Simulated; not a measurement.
# V2Te2, r2SCAN: a self-consistent calculation at fixed positions

Program: an electronic-structure code (development build), plane waves with its own PAW datasets. The cell is disordered. It was generated, and needn't be a real material.

## Input

Lengths are in Å, energies in eV and positions fractional. Keys for the starting density, mixing and convergence are left out.

```yaml
crystal:
  lattice:
    - [4.409737, 0.435961, 1.427902]
    - [0.566898, 4.158769, -0.060145]
    - [0.241482, -0.367709, 4.669203]
  atoms:
    - { symbol: V, position: [0.348472, 0.179573, 0.417481] }
    - { symbol: V, position: [0.400286, 0.627332, 0.981482] }
    - { symbol: Te, position: [0.919334, 0.315587, 0.115958] }
    - { symbol: Te, position: [0.956355, 0.803247, 0.710214] }
kpoints:
  mp_grid: { grid: [4, 5, 4], shift: [0.5, 0.0, 0.0] }
magnetization:
  spin_polarized: false
scf:
  occupations: { method: fermi_dirac, width: 0.0283 }
  lower_state_search: "off"
hamiltonian:
  pseudopotentials: { kind: paw }
  xc: r2scan
basis:
  ecutwfc: 500
```

## Result

- Free energy: -19820.5537 eV per cell, -4955.1384 eV per atom (its zero depends on the PAW datasets)
- Energy extrapolated to zero smearing: -19820.5487 eV per cell
- Valence electrons: 58
- k-points at the start of the run: 40
- Spin: not polarised

Electrons near each atom are the smooth valence density's integral over a sphere (radii in Å: V 1.40, Te 1.40). The spheres may overlap, only waves up to 11 Å⁻¹ are summed, and the values aren't ionic charges.

| Atom | Electrons |
|---|---|
| V 1 | 12.01 |
| V 2 | 12.03 |
| Te 3 | 14.31 |
| Te 4 | 14.33 |

Long-wave Fourier components of the smooth valence density, as the integral over the cell of the density times exp(-iG·r), in electrons:

| h k l | d, Å | Re | Im |
|---|---|---|---|
| 0 0 1 | 4.331 | 7.27 | -0.34 |
| 1 0 0 | 4.213 | 7.68 | -5.30 |
| 0 1 0 | 4.035 | -3.55 | -1.52 |
| 1 0 1 | 3.821 | -0.94 | 10.4 |
| 1 1 0 | 3.394 | 1.63 | 0.09 |
| 0 1 -1 | 3.249 | 6.84 | 0.77 |
| 1 1 1 | 2.899 | 1.28 | -6.80 |
| 0 1 1 | 2.724 | -28.7 | 6.49 |
| 1 -1 1 | 2.664 | -2.47 | 26.0 |
| 1 -1 0 | 2.593 | 2.92 | -0.79 |
| 1 0 -1 | 2.575 | 3.05 | -1.06 |
| 1 1 -1 | 2.490 | 25.4 | -14.2 |
| 1 0 2 | 2.311 | -2.53 | -21.9 |
| 2 0 1 | 2.257 | 7.96 | 8.91 |

This state isn't known to be the ground state.
